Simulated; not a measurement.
# Ag5N6Ge2, PBE: a self-consistent calculation at fixed positions

Program: an electronic-structure code (development build), plane waves with its own PAW datasets. The cell is a known structure type with other elements put in, then strained and with its atoms displaced. It was generated, and needn't be a real material.

## Input

Lengths are in Å, energies in eV and positions fractional. Keys for the starting density, mixing and convergence are left out.

```yaml
crystal:
  lattice:
    - [2.863471, 4.94888, -0.004448]
    - [-2.853803, 4.943298, -0.002852]
    - [-0.001727, -0.004561, 6.177367]
  atoms:
    - { symbol: Ag, position: [0.001061, 0.004065, 0.272241] }
    - { symbol: "N", position: [0.3915, 0.616421, 0.825434] }
    - { symbol: "N", position: [0.010974, 0.384422, 0.826996] }
    - { symbol: "N", position: [0.601673, 0.994015, 0.822463] }
    - { symbol: "N", position: [0.608879, 0.391696, 0.207087] }
    - { symbol: "N", position: [0.001342, 0.602799, 0.218209] }
    - { symbol: "N", position: [0.402521, 0.010374, 0.218301] }
    - { symbol: Ag, position: [0.492964, 0.506902, 0.532219] }
    - { symbol: Ag, position: [0.992692, 0.503064, 0.511871] }
    - { symbol: Ag, position: [0.510899, 0.989316, 0.523305] }
    - { symbol: Ge, position: [0.342468, 0.330231, 0.004519] }
    - { symbol: Ge, position: [0.673901, 0.659051, 0.033925] }
    - { symbol: Ag, position: [0.997882, 0.006819, 0.733715] }
kpoints:
  mp_grid: { grid: [4, 4, 3], shift: [0.0, 0.0, 0.5] }
magnetization:
  spin_polarized: false
scf:
  occupations: { method: fermi_dirac }
  lower_state_search: "off"
hamiltonian:
  pseudopotentials: { kind: paw }
  xc: pbe
basis:
  ecutwfc: 420
```

## Result

- Free energy: -48833.8064 eV per cell, -3756.4466 eV per atom (its zero depends on the PAW datasets)
- Energy extrapolated to zero smearing: -48833.6577 eV per cell
- Valence electrons: 153
- k-points at the start of the run: 26
- Spin: not polarised

Electrons near each atom are the smooth valence density's integral over a sphere (radii in Å: Ag 1.40, N 1.02, Ge 1.40). The spheres may overlap, only waves up to 11 Å⁻¹ are summed, and the values aren't ionic charges.

| Atom | Electrons |
|---|---|
| Ag 1 | 17.98 |
| N 2 | 4.76 |
| N 3 | 4.70 |
| N 4 | 4.75 |
| N 5 | 4.70 |
| N 6 | 4.76 |
| N 7 | 4.72 |
| Ag 8 | 18.39 |
| Ag 9 | 18.43 |
| Ag 10 | 18.49 |
| Ge 11 | 13.20 |
| Ge 12 | 13.17 |
| Ag 13 | 17.99 |

Long-wave Fourier components of the smooth valence density, as its integral over the cell times exp(-iG·r), in electrons:

| h k l | d, Å | Re | Im |
|---|---|---|---|
| 0 0 1 | 6.177 | -20.5 | 3.08 |
| 1 0 0 | 4.954 | -0.85 | 1.62 |
| 1 1 0 | 4.946 | -0.76 | -1.24 |
| 0 1 0 | 4.946 | -0.66 | 0.35 |
| 1 0 -1 | 3.867 | -3.72 | 1.80 |
| 1 1 -1 | 3.864 | 0.58 | -0.74 |
| 1 0 1 | 3.862 | 0.08 | -3.21 |
| 0 1 -1 | 3.861 | -2.80 | -2.57 |
| 0 1 1 | 3.860 | -0.56 | -2.47 |
| 1 1 1 | 3.858 | -1.57 | 2.13 |
| 0 0 2 | 3.089 | 14.9 | -10.4 |
| 2 1 0 | 2.859 | 22.8 | -3.97 |
| 1 -1 0 | 2.859 | 22.1 | 1.65 |
| 1 2 0 | 2.854 | 21.8 | -0.95 |

This state isn't known to be the ground state.
